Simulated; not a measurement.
# Cu4Y2, a composed functional: a self-consistent calculation at fixed positions

Program: an electronic-structure code (development build), plane waves with its own PAW datasets. The cell is strained, with displaced atoms. It was generated, and needn't be a real material.

## Input

Lengths are in Å, energies in eV and positions fractional. Keys for the starting density, mixing and convergence are left out.

```yaml
crystal:
  lattice:
    - [-2.242681, 3.479962, 3.722013]
    - [4.330622, -0.00421, -0.087307]
    - [2.235946, 3.408128, -3.658204]
  atoms:
    - { symbol: Cu, position: [0.18282, 0.138129, 0.840032], spin: 1.0 }
    - { symbol: Cu, position: [0.638372, 0.244097, 0.272682], spin: 1.0 }
    - { symbol: Cu, position: [0.75113, 0.885272, 0.055119], spin: 1.0 }
    - { symbol: Cu, position: [0.367696, 0.795259, 0.725237], spin: 1.0 }
    - { symbol: "Y", position: [0.82978, 0.631661, 0.697392] }
    - { symbol: "Y", position: [0.230864, 0.417031, 0.228129] }
kpoints:
  mp_grid: { grid: [2, 3, 2], shift: [0, 0, 0] }
magnetization:
  spin_polarized: true
scf:
  occupations: { method: fermi_dirac, width: 0.1454 }
hamiltonian:
  pseudopotentials: { kind: paw }
  xc: { exchange: pbe, correlation: pbe, exx: { coeff: 0.168 } }
basis:
  ecutwfc: 420
```

## Result

The hybrid ran on the mesh above. Its free energy and density were then corrected to a 4×5×4 mesh, by adding the change that a PBE run showed between the two meshes.

- Free energy: -34198.6500 eV per cell, -5699.7750 eV per atom (its zero depends on the PAW datasets)
- Valence electrons: 98
- k-points at the start of the run: 8
- Spin: collinear, with every site's spin moment under 0.01 μB

Electrons near each atom are the smooth valence density's integral over a sphere (radii in Å: Cu 1.40, Y 1.40). The spheres may overlap, only waves up to 11 Å⁻¹ are summed, and the values aren't ionic charges.

| Atom | Electrons |
|---|---|
| Cu 1 | 18.77 |
| Cu 2 | 18.60 |
| Cu 3 | 18.74 |
| Cu 4 | 18.74 |
| Y 5 | 8.93 |
| Y 6 | 8.95 |

Long-wave Fourier components of the smooth valence density, as its integral over the cell times exp(-iG·r), in electrons:

| h k l | d, Å | Re | Im |
|---|---|---|---|
| 1 0 0 | 5.052 | -10.6 | 1.01 |
| 0 0 1 | 4.960 | 18.7 | 8.28 |
| 1 -1 -1 | 3.789 | 18.9 | 4.98 |
| 1 -1 0 | 3.667 | 3.58 | 4.44 |
| 0 1 1 | 3.662 | -7.99 | 11.1 |
| 0 1 0 | 3.657 | 17.2 | -0.70 |
| 1 0 -1 | 3.644 | -23.7 | -2.66 |
| 1 0 1 | 3.444 | 35.0 | 11.5 |
| 2 -1 -1 | 2.643 | -19.5 | -3.19 |
| 1 -1 -2 | 2.615 | 7.91 | 5.78 |
| 2 -1 0 | 2.562 | 25.9 | -3.94 |
| 1 1 0 | 2.552 | -4.25 | -2.01 |
| 0 1 2 | 2.535 | 29.6 | 14.4 |
| 0 1 -1 | 2.530 | 33.1 | -6.53 |

This state isn't known to be the ground state.
